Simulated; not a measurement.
# Ge2Zn2Na4, PBE: a self-consistent calculation at fixed positions

Program: an electronic-structure code (development build), plane waves with its own PAW datasets. The cell matches entry 2212047 of the Crystallography Open Database, at 1.006 times its volume per atom.

## Input

Lengths are in Å, energies in eV and positions fractional. Keys for the starting density, mixing and convergence are left out.

```yaml
crystal:
  lattice:
    - [4.60447, 3.716656, 0.0]
    - [4.60447, -3.716656, 0.0]
    - [0.0, 0.0, -5.510216]
  atoms:
    - { symbol: Ge, position: [0.76858, 0.23142, 0.75] }
    - { symbol: Ge, position: [0.23142, 0.76858, 0.25] }
    - { symbol: Zn, position: [0.5, 0.5, 0.0] }
    - { symbol: Zn, position: [0.5, 0.5, 0.5] }
    - { symbol: Na, position: [0.31534, 0.03424, 0.75] }
    - { symbol: Na, position: [0.68466, 0.96576, 0.25] }
    - { symbol: Na, position: [0.03424, 0.31534, 0.25] }
    - { symbol: Na, position: [0.96576, 0.68466, 0.75] }
kpoints:
  mp_grid: { grid: [3, 3, 3], shift: [0.5, 0.5, 0.0] }
magnetization:
  spin_polarized: false
scf:
  occupations: { method: fermi_dirac }
  lower_state_search: "off"
hamiltonian:
  pseudopotentials: { kind: paw }
  xc: pbe
basis:
  ecutwfc: 420
```

## Result

- Free energy: -21174.9134 eV per cell, -2646.8642 eV per atom (its zero depends on the PAW datasets)
- Energy extrapolated to zero smearing: -21174.8960 eV per cell
- Valence electrons: 88
- k-points at the start of the run: 8
- Spin: not polarised

Electrons near each atom are the smooth valence density's integral over a sphere (radii in Å: Ge 1.40, Zn 1.40, Na 1.40). The spheres may overlap, only waves up to 11 Å⁻¹ are summed, and the values aren't ionic charges.

| Atom | Electrons |
|---|---|
| Ge 1 | 12.93 |
| Ge 2 | 12.93 |
| Zn 3 | 11.27 |
| Zn 4 | 11.27 |
| Na 5 | 8.22 |
| Na 6 | 8.22 |
| Na 7 | 8.22 |
| Na 8 | 8.22 |

Long-wave Fourier components of the smooth valence density, as its integral over the cell times exp(-iG·r), in electrons:

| h k l | d, Å | Re | Im |
|---|---|---|---|
| 1 0 0 | 5.784 | -9.23 | 0.00 |
| 0 1 0 | 5.784 | -9.23 | 0.00 |
| 1 1 0 | 4.604 | 26.0 | 0.00 |
| 0 1 1 | 3.990 | 12.0 | 0.00 |
| 0 1 -1 | 3.990 | -12.0 | 0.00 |
| 1 0 1 | 3.990 | -12.0 | 0.00 |
| 1 0 -1 | 3.990 | 12.0 | 0.00 |
| 1 -1 0 | 3.717 | -8.19 | 0.00 |
| 1 -1 1 | 3.081 | 21.9 | 0.00 |
| 1 -1 -1 | 3.081 | -21.9 | 0.00 |
| 2 0 0 | 2.892 | 1.13 | 0.00 |
| 0 2 0 | 2.892 | 1.13 | 0.00 |
| 2 1 0 | 2.837 | -30.4 | 0.00 |
| 1 2 0 | 2.837 | -30.4 | 0.00 |

This state isn't known to be the ground state.
